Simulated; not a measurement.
# Mg2I4, PBE0: a self-consistent calculation at fixed positions

Program: an electronic-structure code (development build), plane waves with its own PAW datasets. The cell is strained, with displaced atoms. It was generated, and needn't be a real material.

## Input

Lengths are in Å, energies in eV and positions fractional. Keys for the starting density, mixing and convergence are left out.

```yaml
crystal:
  lattice:
    - [6.148223, 3.45312, -0.105636]
    - [-2.08598, 3.516465, -0.068722]
    - [4.08661, -0.18037, 6.840092]
  atoms:
    - { symbol: Mg, position: [0.013922, 0.023384, 0.99651] }
    - { symbol: Mg, position: [0.521369, 0.530293, 0.002726] }
    - { symbol: I, position: [0.295365, 0.367792, 0.74169] }
    - { symbol: I, position: [0.777312, 0.859936, 0.767488] }
    - { symbol: I, position: [0.234241, 0.11624, 0.235985] }
    - { symbol: I, position: [0.700486, 0.622815, 0.258708] }
kpoints:
  mp_grid: { grid: [2, 3, 2], shift: [0, 0, 0] }
magnetization:
  spin_polarized: false
scf:
  occupations: { method: gaussian, width: 0.0409 }
hamiltonian:
  pseudopotentials: { kind: paw }
  xc: pbe0
basis:
  ecutwfc: 420
```

## Result

The hybrid ran on the mesh above. Its free energy and density were then corrected to a 3×5×3 mesh, by adding the change that a PBE run showed between the two meshes.

- Free energy: -33921.9001 eV per cell, -5653.6500 eV per atom (its zero depends on the PAW datasets)
- Valence electrons: 88
- k-points at the start of the run: 8
- Spin: not polarised

Electrons near each atom are the smooth valence density's integral over a sphere (radii in Å: Mg 1.40, I 1.40). The spheres may overlap, only waves up to 11 Å⁻¹ are summed, and the values aren't ionic charges.

| Atom | Electrons |
|---|---|
| Mg 1 | 8.76 |
| Mg 2 | 8.92 |
| I 3 | 15.15 |
| I 4 | 15.19 |
| I 5 | 15.17 |
| I 6 | 15.16 |

Long-wave Fourier components of the smooth valence density, as its integral over the cell times exp(-iG·r), in electrons:

| h k l | d, Å | Re | Im |
|---|---|---|---|
| 0 0 1 | 6.853 | 19.4 | 0.00 |
| 1 0 0 | 6.346 | -4.71 | 0.14 |
| 1 0 1 | 6.192 | 0.04 | 2.46 |
| 0 1 -1 | 3.952 | 2.54 | 1.20 |
| 1 0 -1 | 3.888 | 1.38 | -0.89 |
| 0 1 0 | 3.880 | -0.07 | 1.11 |
| 1 0 2 | 3.782 | -3.21 | 1.49 |
| 1 -1 1 | 3.573 | -8.27 | 2.56 |
| 2 0 1 | 3.524 | -5.56 | -2.88 |
| 1 1 0 | 3.498 | -10.8 | -5.18 |
| 0 0 2 | 3.427 | -29.6 | 0.61 |
| 1 -1 2 | 3.187 | -22.7 | 3.85 |
| 2 0 0 | 3.173 | -24.0 | -2.18 |
| 1 1 -1 | 3.173 | 48.0 | -2.44 |

This state isn't known to be the ground state.
